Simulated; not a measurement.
# Ni2Y, LDA: a self-consistent calculation at fixed positions

Program: an electronic-structure code (development build), plane waves with its own PAW datasets. The cell is a known structure type with other elements put in, at an estimated volume. It was generated, and needn't be a real material.

## Input

Lengths are in Å, energies in eV and positions fractional. Keys for the starting density, mixing and convergence are left out.

```yaml
crystal:
  lattice:
    - [4.221881, 0.0, 0.0]
    - [-2.110941, 3.65626, 0.0]
    - [0.0, 0.0, 3.027613]
  atoms:
    - { symbol: Ni, position: [0.3333, 0.6667, 0.4783], spin: 1.82, spin_axis: [0.0, 0.0, 1.0] }
    - { symbol: Ni, position: [0.6667, 0.3333, 0.5217], spin: 1.82, spin_axis: [0.86603, 0.0, -0.5] }
    - { symbol: "Y", position: [0.0, 0.0, 0.0] }
kpoints:
  mp_grid: { grid: [5, 5, 6], shift: [0.0, 0.0, 0.5] }
magnetization:
  noncollinear: true
  spin_orbit: false
scf:
  occupations: { method: fermi_dirac, width: 0.1059 }
hamiltonian:
  pseudopotentials: { kind: paw }
  xc: lda
basis:
  ecutwfc: 420
```

## Result

The moments were held by a constraint that the input above leaves out: spin_locking {"lock_directions": true}.

- Free energy: -15292.9741 eV per cell, -5097.6580 eV per atom (its zero depends on the PAW datasets)
- Energy extrapolated to zero smearing: -15292.9189 eV per cell
- Valence electrons: 47
- k-points at the start of the run: 45
- Spin: spinor wavefunctions, with every site's spin moment under 0.01 μB

Electrons near each atom are the smooth valence density's integral over a sphere (radii in Å: Ni 1.38, Y 1.40). The spheres may overlap, only waves up to 11 Å⁻¹ are summed, and the values aren't ionic charges.

| Atom | Electrons |
|---|---|
| Ni 1 | 17.76 |
| Ni 2 | 17.76 |
| Y 3 | 9.01 |

Long-wave Fourier components of the smooth valence density, as its integral over the cell times exp(-iG·r), in electrons:

| h k l | d, Å | Re | Im |
|---|---|---|---|
| 1 0 0 | 3.656 | -8.37 | 0.00 |
| 0 1 0 | 3.656 | -8.37 | 0.00 |
| 1 -1 0 | 3.656 | -8.38 | 0.00 |
| 0 0 1 | 3.028 | -21.8 | 0.00 |
| 0 1 1 | 2.332 | 18.1 | 0.00 |
| 0 1 -1 | 2.332 | 12.6 | 0.00 |
| 1 0 1 | 2.332 | 12.6 | 0.00 |
| 1 0 -1 | 2.332 | 18.1 | 0.00 |
| 1 -1 1 | 2.332 | 18.1 | 0.00 |
| 1 -1 -1 | 2.332 | 12.6 | 0.00 |
| 1 1 0 | 2.111 | 25.0 | 0.00 |
| 1 -2 0 | 2.111 | 25.0 | 0.00 |
| 2 -1 0 | 2.111 | 25.0 | 0.00 |
| 2 0 0 | 1.828 | -7.35 | 0.00 |
